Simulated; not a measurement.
# ScSb, a composed functional: a self-consistent calculation at fixed positions

Program: an electronic-structure code (development build), plane waves with its own PAW datasets. The cell matches entry 1527139 of the Crystallography Open Database, at 1.037 times its volume per atom.

## Input

Lengths are in Å, energies in eV and positions fractional. Keys for the starting density, mixing and convergence are left out.

```yaml
crystal:
  lattice:
    - [0.0, 2.961089, 2.961089]
    - [2.961089, 0.0, 2.961089]
    - [2.961089, 2.961089, 0.0]
  atoms:
    - { symbol: Sc, position: [0.5, 0.5, 0.5] }
    - { symbol: Sb, position: [0.0, 0.0, 0.0] }
kpoints:
  mp_grid: { grid: [3, 3, 3], shift: [0, 0, 0] }
magnetization:
  spin_polarized: false
scf:
  occupations: { method: fermi_dirac, width: 0.045 }
hamiltonian:
  pseudopotentials: { kind: paw }
  xc: { preset: r2scan0, exx: 0.184 }
basis:
  ecutwfc: 500
```

## Result

The hybrid ran on the mesh above. Its free energy and density were then corrected to a 5×5×5 mesh, by adding the change that an r2SCAN run showed between the two meshes.

- Free energy: -8641.4155 eV per cell, -4320.7077 eV per atom (its zero depends on the PAW datasets)
- Valence electrons: 26
- k-points at the start of the run: 4
- Spin: not polarised

Electrons near each atom are the smooth valence density's integral over a sphere (radii in Å: Sc 1.40, Sb 1.40). The spheres may overlap, only waves up to 11 Å⁻¹ are summed, and the values aren't ionic charges.

| Atom | Electrons |
|---|---|
| Sc 1 | 9.33 |
| Sb 2 | 13.35 |

Long-wave Fourier components of the smooth valence density, as its integral over the cell times exp(-iG·r), in electrons:

| h k l | d, Å | Re | Im |
|---|---|---|---|
| 1 1 1 | 3.419 | 3.03 | 0.00 |
| 0 0 1 | 3.419 | 3.03 | 0.00 |
| 0 1 0 | 3.419 | 3.03 | 0.00 |
| 1 0 0 | 3.419 | 3.03 | 0.00 |
| 0 1 1 | 2.961 | 14.9 | 0.00 |
| 1 0 1 | 2.961 | 14.9 | 0.00 |
| 1 1 0 | 2.961 | 14.9 | 0.00 |
| 1 1 2 | 2.094 | 10.4 | 0.00 |
| 1 2 1 | 2.094 | 10.4 | 0.00 |
| 1 -1 0 | 2.094 | 10.4 | 0.00 |
| 2 1 1 | 2.094 | 10.4 | 0.00 |
| 0 1 -1 | 2.094 | 10.4 | 0.00 |
| 1 0 -1 | 2.094 | 10.4 | 0.00 |
| 0 2 1 | 1.786 | 1.55 | 0.00 |

This state isn't known to be the ground state.
